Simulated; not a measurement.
# NiBr, a composed functional: a self-consistent calculation at fixed positions

Program: an electronic-structure code (development build), plane waves with its own PAW datasets. The cell is a known structure type with other elements put in, at an estimated volume. It was generated, and needn't be a real material.

## Input

Lengths are in Å, energies in eV and positions fractional. Keys for the starting density, mixing and convergence are left out.

```yaml
crystal:
  lattice:
    - [0.0, 2.971334, 2.971334]
    - [2.971334, 0.0, 2.971334]
    - [2.971334, 2.971334, 0.0]
  atoms:
    - { symbol: Ni, position: [0.0, 0.0, 0.0] }
    - { symbol: Br, position: [0.5, 0.5, 0.5] }
kpoints:
  mp_grid: { grid: [5, 5, 5], shift: [0.0, 0.0, 0.0] }
magnetization:
  spin_polarized: false
scf:
  occupations: { method: tetrahedron }
  lower_state_search: "off"
hamiltonian:
  pseudopotentials: { kind: paw }
  xc: { exchange: r2scan, correlation: pbe }
basis:
  ecutwfc: 500
```

## Result

- Free energy: -8635.6059 eV per cell, -4317.8029 eV per atom (its zero depends on the PAW datasets)
- Valence electrons: 25
- k-points at the start of the run: 10
- Spin: not polarised

Electrons near each atom are the smooth valence density's integral over a sphere (radii in Å: Ni 1.38, Br 1.40). The spheres may overlap, only waves up to 11 Å⁻¹ are summed, and the values aren't ionic charges.

| Atom | Electrons |
|---|---|
| Ni 1 | 16.90 |
| Br 2 | 6.00 |

Long-wave Fourier components of the smooth valence density, as its integral over the cell times exp(-iG·r), in electrons:

| h k l | d, Å | Re | Im |
|---|---|---|---|
| 0 0 1 | 3.431 | 10.8 | 0.00 |
| 0 1 0 | 3.431 | 10.8 | 0.00 |
| 1 0 0 | 3.431 | 10.8 | 0.00 |
| 1 1 1 | 3.431 | 10.8 | 0.00 |
| 0 1 1 | 2.971 | 16.3 | 0.00 |
| 1 0 1 | 2.971 | 16.3 | 0.00 |
| 1 1 0 | 2.971 | 16.3 | 0.00 |
| 0 1 -1 | 2.101 | 12.1 | 0.00 |
| 1 0 -1 | 2.101 | 12.1 | 0.00 |
| 1 1 2 | 2.101 | 12.1 | 0.00 |
| 1 2 1 | 2.101 | 12.1 | 0.00 |
| 1 -1 0 | 2.101 | 12.1 | 0.00 |
| 2 1 1 | 2.101 | 12.1 | 0.00 |
| 0 1 2 | 1.792 | 9.43 | 0.00 |

This state isn't known to be the ground state.
